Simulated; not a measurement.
# F4Cd2, revPBE with spin-orbit coupling: a self-consistent calculation at fixed positions

Program: an electronic-structure code (development build), plane waves with its own PAW datasets. The cell is a crystal's, with a point defect. It was generated, and needn't be a real material.

## Input

Lengths are in Å, energies in eV and positions fractional. Keys for the starting density, mixing and convergence are left out.

```yaml
crystal:
  lattice:
    - [-2.735423, 5.463062, 2.69083]
    - [2.680753, -0.024007, 2.684173]
    - [2.703995, 2.739441, -0.047249]
  atoms:
    - { symbol: F, position: [0.008865, 0.004615, 0.994782] }
    - { symbol: Cd, position: [0.509386, 0.537169, 0.963405] }
    - { symbol: F, position: [0.12204, 0.361504, 0.26345] }
    - { symbol: F, position: [0.612023, 0.882527, 0.208317] }
    - { symbol: Cd, position: [0.367931, 0.10237, 0.761897] }
    - { symbol: F, position: [0.878731, 0.592468, 0.762358] }
kpoints:
  mp_grid: { grid: [3, 6, 6], shift: [0.5, 0.5, 0.0] }
magnetization:
  noncollinear: true
  spin_orbit: true
scf:
  occupations: { method: fermi_dirac, width: 0.0663 }
hamiltonian:
  pseudopotentials: { kind: paw_fr }
  xc: revpbe
basis:
  ecutwfc: 420
```

## Result

- Free energy: -19755.9224 eV per cell, -3292.6537 eV per atom (its zero depends on the PAW datasets)
- Energy extrapolated to zero smearing: -19755.8609 eV per cell
- Valence electrons: 68
- k-points at the start of the run: 54
- Spin: spinor wavefunctions, with every site's spin moment under 0.01 μB

Electrons near each atom are the smooth valence density's integral over a sphere (radii in Å: F 0.96, Cd 1.40). The spheres may overlap, only waves up to 11 Å⁻¹ are summed, and the values aren't ionic charges.

| Atom | Electrons |
|---|---|
| F 1 | 6.47 |
| Cd 2 | 19.14 |
| F 3 | 6.53 |
| F 4 | 6.66 |
| Cd 5 | 19.03 |
| F 6 | 6.49 |

Long-wave Fourier components of the smooth valence density, as its integral over the cell times exp(-iG·r), in electrons:

| h k l | d, Å | Re | Im |
|---|---|---|---|
| 1 0 0 | 6.287 | -18.6 | -8.18 |
| 1 0 1 | 3.317 | -4.10 | -7.20 |
| 0 1 0 | 3.268 | -1.04 | -2.78 |
| 0 1 1 | 3.245 | -1.93 | 7.18 |
| 0 0 1 | 3.174 | 21.6 | 11.8 |
| 2 0 0 | 3.144 | 19.5 | 6.20 |
| 1 -1 0 | 3.138 | 16.2 | -5.81 |
| 1 1 1 | 3.101 | 19.5 | -9.38 |
| 2 0 1 | 2.741 | -9.97 | -0.26 |
| 1 1 0 | 2.709 | -10.5 | -7.86 |
| 1 -1 -1 | 2.706 | -10.2 | 0.77 |
| 1 0 -1 | 2.514 | -13.1 | 7.92 |
| 2 -1 0 | 2.499 | -11.1 | 1.87 |
| 2 1 1 | 2.473 | -11.1 | 3.63 |

A later search on this cell and these settings reached a state 35 meV per atom lower, so the state above isn't the ground state.
